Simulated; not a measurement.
# In2Sb4, a composed functional: a self-consistent calculation at fixed positions

Program: an electronic-structure code (development build), plane waves with its own PAW datasets. The cell is a known structure type with other elements put in, then strained and with its atoms displaced. It was generated, and needn't be a real material.

## Input

Lengths are in Å, energies in eV and positions fractional. Keys for the starting density, mixing and convergence are left out.

```yaml
crystal:
  lattice:
    - [6.129319, -0.231337, 0.174766]
    - [-0.259437, 7.41294, -0.078401]
    - [0.093353, -0.037343, 3.319589]
  atoms:
    - { symbol: In, position: [0.990042, 0.981892, 0.016172] }
    - { symbol: In, position: [0.537632, 0.51341, 0.538749] }
    - { symbol: Sb, position: [0.149017, 0.3263, 0.024654] }
    - { symbol: Sb, position: [0.815561, 0.62243, 0.986977] }
    - { symbol: Sb, position: [0.702008, 0.176817, 0.555165] }
    - { symbol: Sb, position: [0.341494, 0.875725, 0.498917] }
kpoints:
  mp_grid: { grid: [3, 3, 5], shift: [0.0, 0.5, 0.5] }
magnetization:
  spin_polarized: false
scf:
  occupations: { method: fermi_dirac }
  lower_state_search: "off"
hamiltonian:
  pseudopotentials: { kind: paw }
  xc: { exchange: r2scan, correlation: pbesol }
basis:
  ecutwfc: 500
```

## Result

- Free energy: -37271.6714 eV per cell, -6211.9452 eV per atom (its zero depends on the PAW datasets)
- Energy extrapolated to zero smearing: -37271.6348 eV per cell
- Valence electrons: 86
- k-points at the start of the run: 23
- Spin: not polarised

Electrons near each atom are the smooth valence density's integral over a sphere (radii in Å: In 1.40, Sb 1.40). The spheres may overlap, only waves up to 11 Å⁻¹ are summed, and the values aren't ionic charges.

| Atom | Electrons |
|---|---|
| In 1 | 11.64 |
| In 2 | 11.82 |
| Sb 3 | 13.12 |
| Sb 4 | 13.42 |
| Sb 5 | 13.16 |
| Sb 6 | 13.10 |

Long-wave Fourier components of the smooth valence density, as its integral over the cell times exp(-iG·r), in electrons:

| h k l | d, Å | Re | Im |
|---|---|---|---|
| 0 1 0 | 7.397 | -0.39 | -2.87 |
| 1 0 0 | 6.110 | 2.25 | 6.20 |
| 1 -1 0 | 4.886 | 6.36 | -3.20 |
| 1 1 0 | 4.553 | 7.81 | -10.9 |
| 0 2 0 | 3.698 | 5.61 | 0.72 |
| 0 0 1 | 3.315 | 0.64 | 3.65 |
| 1 -2 0 | 3.270 | -31.7 | 0.48 |
| 1 2 0 | 3.068 | 27.7 | 2.35 |
| 2 0 0 | 3.055 | -5.52 | -1.45 |
| 0 1 -1 | 3.046 | -6.68 | 1.05 |
| 0 1 1 | 3.004 | -4.70 | -1.31 |
| 1 0 1 | 2.984 | 25.5 | -4.59 |
| 2 -1 0 | 2.898 | 22.0 | 3.47 |
| 1 0 -1 | 2.848 | 34.1 | 3.07 |

This state isn't known to be the ground state.
